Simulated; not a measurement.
# Tb2Pt, a composed functional: a self-consistent calculation at fixed positions

Program: an electronic-structure code (development build), plane waves with its own PAW datasets. The cell is a known structure type with other elements put in, at an estimated volume. It was generated, and needn't be a real material.

## Input

Lengths are in Å, energies in eV and positions fractional. Keys for the starting density, mixing and convergence are left out.

```yaml
crystal:
  lattice:
    - [0.0, 3.48916358, 0.0]
    - [3.48916358, 0.0, 0.0]
    - [1.7445823, 1.7445823, -6.26670425]
  atoms:
    - { symbol: Tb, position: [0.34, 0.34, 0.32] }
    - { symbol: Tb, position: [0.66, 0.66, 0.68] }
    - { symbol: Pt, position: [0.0, 0.0, 0.0] }
kpoints:
  mp_grid: { grid: [5, 5, 3], shift: [0.5, 0.5, 0.0] }
magnetization:
  spin_polarized: false
scf:
  occupations: { method: fermi_dirac, width: 0.024 }
  lower_state_search: "off"
hamiltonian:
  pseudopotentials: { kind: paw }
  xc:
    exchange: { pbe: { weight: 1.0, kappa: 0.654, mu: 0.1212 } }
    correlation: { pbe: { weight: 1.0, beta: 0.0429 } }
basis:
  ecutwfc: 420
```

## Result

- Free energy: -32041.1996 eV per cell, -10680.3999 eV per atom (its zero depends on the PAW datasets)
- Energy extrapolated to zero smearing: -32041.1174 eV per cell
- Valence electrons: 56
- k-points at the start of the run: 24
- Spin: not polarised

Electrons near each atom are the smooth valence density's integral over a sphere (radii in Å: Tb 1.40, Pt 1.40). The spheres may overlap, only waves up to 11 Å⁻¹ are summed, and the values aren't ionic charges.

| Atom | Electrons |
|---|---|
| Tb 1 | 16.91 |
| Tb 2 | 16.91 |
| Pt 3 | 16.80 |

Long-wave Fourier components of the smooth valence density, as the integral over the cell of the density times exp(-iG·r), in electrons:

| h k l | d, Å | Re | Im |
|---|---|---|---|
| 0 0 1 | 6.267 | 1.88 | 0.00 |
| 0 1 1 | 3.361 | -1.50 | 0.00 |
| 1 0 1 | 3.361 | -1.50 | 0.00 |
| 0 1 0 | 3.361 | -1.50 | 0.00 |
| 1 0 0 | 3.361 | -1.50 | 0.00 |
| 0 0 2 | 3.133 | -3.96 | 0.00 |
| 0 1 2 | 2.678 | 30.7 | 0.00 |
| 0 1 -1 | 2.678 | 30.7 | 0.00 |
| 1 0 2 | 2.678 | 30.7 | 0.00 |
| 1 0 -1 | 2.678 | 30.7 | 0.00 |
| 1 1 1 | 2.467 | 28.4 | 0.00 |
| 1 -1 0 | 2.467 | 28.4 | 0.00 |
| 1 1 0 | 2.296 | 0.05 | 0.00 |
| 1 1 2 | 2.296 | 0.05 | 0.00 |

This state isn't known to be the ground state. Spin polarisation was switched off, and a magnetic state may lie much lower.
